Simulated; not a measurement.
# P8Pa6, PBE: a self-consistent calculation at fixed positions

Program: an electronic-structure code (development build), plane waves with its own PAW datasets. The cell is strained, with displaced atoms. It was generated, and needn't be a real material.

## Input

Lengths are in Å, energies in eV and positions fractional. Keys for the starting density, mixing and convergence are left out.

```yaml
crystal:
  lattice:
    - [-4.19753, 4.181664, 4.14982]
    - [4.206652, -4.1971, 4.174379]
    - [4.201588, 4.201159, -4.165256]
  atoms:
    - { symbol: P, position: [0.163124, 0.171296, 0.174004] }
    - { symbol: P, position: [0.821522, 0.487549, 0.997261] }
    - { symbol: P, position: [0.466759, 0.994326, 0.313958] }
    - { symbol: P, position: [0.029069, 0.842528, 0.489456] }
    - { symbol: P, position: [0.337325, 0.50393, 0.003518] }
    - { symbol: P, position: [0.671818, 0.646185, 0.659011] }
    - { symbol: P, position: [0.002619, 0.302657, 0.479978] }
    - { symbol: P, position: [0.504572, 0.984115, 0.84944] }
    - { symbol: Pa, position: [0.250791, 0.617969, 0.379494] }
    - { symbol: Pa, position: [0.360756, 0.23788, 0.603709] }
    - { symbol: Pa, position: [0.747325, 0.869847, 0.10295] }
    - { symbol: Pa, position: [0.114635, 0.735624, 0.852399] }
    - { symbol: Pa, position: [0.663022, 0.419881, 0.280586] }
    - { symbol: Pa, position: [0.879898, 0.11376, 0.761355] }
kpoints:
  mp_grid: { grid: [3, 3, 3], shift: [0.5, 0.5, 0.0] }
magnetization:
  spin_polarized: false
scf:
  occupations: { method: fermi_dirac }
  lower_state_search: "off"
hamiltonian:
  pseudopotentials: { kind: paw }
  xc: pbe
basis:
  ecutwfc: 420
```

## Result

- Free energy: -87948.8107 eV per cell, -6282.0579 eV per atom (its zero depends on the PAW datasets)
- Energy extrapolated to zero smearing: -87948.4797 eV per cell
- Valence electrons: 118
- k-points at the start of the run: 14
- Spin: not polarised

Electrons near each atom are the smooth valence density's integral over a sphere (radii in Å: P 1.39, Pa 1.40). The spheres may overlap, only waves up to 11 Å⁻¹ are summed, and the values aren't ionic charges.

| Atom | Electrons |
|---|---|
| P 1 | 4.76 |
| P 2 | 4.67 |
| P 3 | 4.59 |
| P 4 | 4.84 |
| P 5 | 4.64 |
| P 6 | 4.86 |
| P 7 | 4.75 |
| P 8 | 4.72 |
| Pa 9 | 9.73 |
| Pa 10 | 9.79 |
| Pa 11 | 9.77 |
| Pa 12 | 9.71 |
| Pa 13 | 9.74 |
| Pa 14 | 9.66 |

Long-wave Fourier components of the smooth valence density, as the integral over the cell of the density times exp(-iG·r), in electrons:

| h k l | d, Å | Re | Im |
|---|---|---|---|
| 0 0 1 | 5.939 | -1.93 | -0.10 |
| 1 -1 0 | 5.934 | 2.15 | -0.03 |
| 0 1 0 | 5.922 | -1.50 | 2.17 |
| 0 1 -1 | 5.918 | 3.22 | -0.33 |
| 1 0 -1 | 5.909 | 0.33 | 3.25 |
| 1 0 0 | 5.896 | 2.78 | -0.10 |
| 1 -1 -1 | 4.204 | -0.18 | 4.29 |
| 1 -1 1 | 4.191 | -1.16 | 3.67 |
| 1 1 -1 | 4.162 | 2.75 | 0.52 |
| 1 -2 0 | 3.429 | 3.24 | 14.8 |
| 0 1 1 | 3.427 | 4.99 | 14.5 |
| 1 0 -2 | 3.426 | -5.98 | -11.5 |
| 1 -2 1 | 3.424 | -5.56 | -10.4 |
| 0 1 -2 | 3.424 | 4.30 | 10.4 |

This state isn't known to be the ground state.
